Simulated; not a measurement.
# Y2As2, PBE: a self-consistent calculation at fixed positions

Program: an electronic-structure code (development build), plane waves with its own PAW datasets. The cell is strained, with displaced atoms. It was generated, and needn't be a real material.

## Input

Lengths are in Å, energies in eV and positions fractional. Keys for the starting density, mixing and convergence are left out.

```yaml
crystal:
  lattice:
    - [-2.99484, 5.929426, 2.834729]
    - [2.909489, -0.032069, 2.813516]
    - [2.907075, 2.935658, -0.029656]
  atoms:
    - { symbol: "Y", position: [0.248232, 0.764589, 0.490096] }
    - { symbol: "Y", position: [0.726037, 0.312308, 0.425413] }
    - { symbol: As, position: [0.042904, 0.104345, 0.966136] }
    - { symbol: As, position: [0.563861, 0.482681, 0.933716] }
kpoints:
  mp_grid: { grid: [3, 5, 5], shift: [0.5, 0.5, 0.0] }
magnetization:
  spin_polarized: false
scf:
  occupations: { method: fermi_dirac }
  lower_state_search: "off"
hamiltonian:
  pseudopotentials: { kind: paw }
  xc: pbe
basis:
  ecutwfc: 420
```

## Result

- Free energy: -17413.8093 eV per cell, -4353.4523 eV per atom (its zero depends on the PAW datasets)
- Energy extrapolated to zero smearing: -17413.8088 eV per cell
- Valence electrons: 52
- k-points at the start of the run: 38
- Spin: not polarised

Electrons near each atom are the smooth valence density's integral over a sphere (radii in Å: Y 1.40, As 1.40). The spheres may overlap, only waves up to 11 Å⁻¹ are summed, and the values aren't ionic charges.

| Atom | Electrons |
|---|---|
| Y 1 | 8.95 |
| Y 2 | 9.07 |
| As 3 | 14.31 |
| As 4 | 14.44 |

Long-wave Fourier components of the smooth valence density, as its integral over the cell times exp(-iG·r), in electrons:

| h k l | d, Å | Re | Im |
|---|---|---|---|
| 1 0 0 | 6.760 | -0.65 | 1.62 |
| 1 0 1 | 3.546 | 3.15 | 0.34 |
| 0 1 1 | 3.494 | -0.22 | -10.4 |
| 0 1 0 | 3.438 | -4.05 | -7.59 |
| 2 0 0 | 3.380 | 5.34 | -15.5 |
| 1 -1 0 | 3.363 | 8.67 | -4.93 |
| 0 0 1 | 3.362 | 9.43 | 3.68 |
| 1 1 1 | 3.315 | 7.37 | -6.98 |
| 2 0 1 | 2.958 | 27.6 | -3.04 |
| 1 -1 -1 | 2.929 | 26.0 | -5.71 |
| 1 1 0 | 2.833 | 24.7 | -12.2 |
| 2 -1 0 | 2.712 | 6.04 | 9.59 |
| 1 0 -1 | 2.661 | 0.65 | 2.67 |
| 2 1 1 | 2.637 | -2.06 | -4.83 |

This state isn't known to be the ground state.
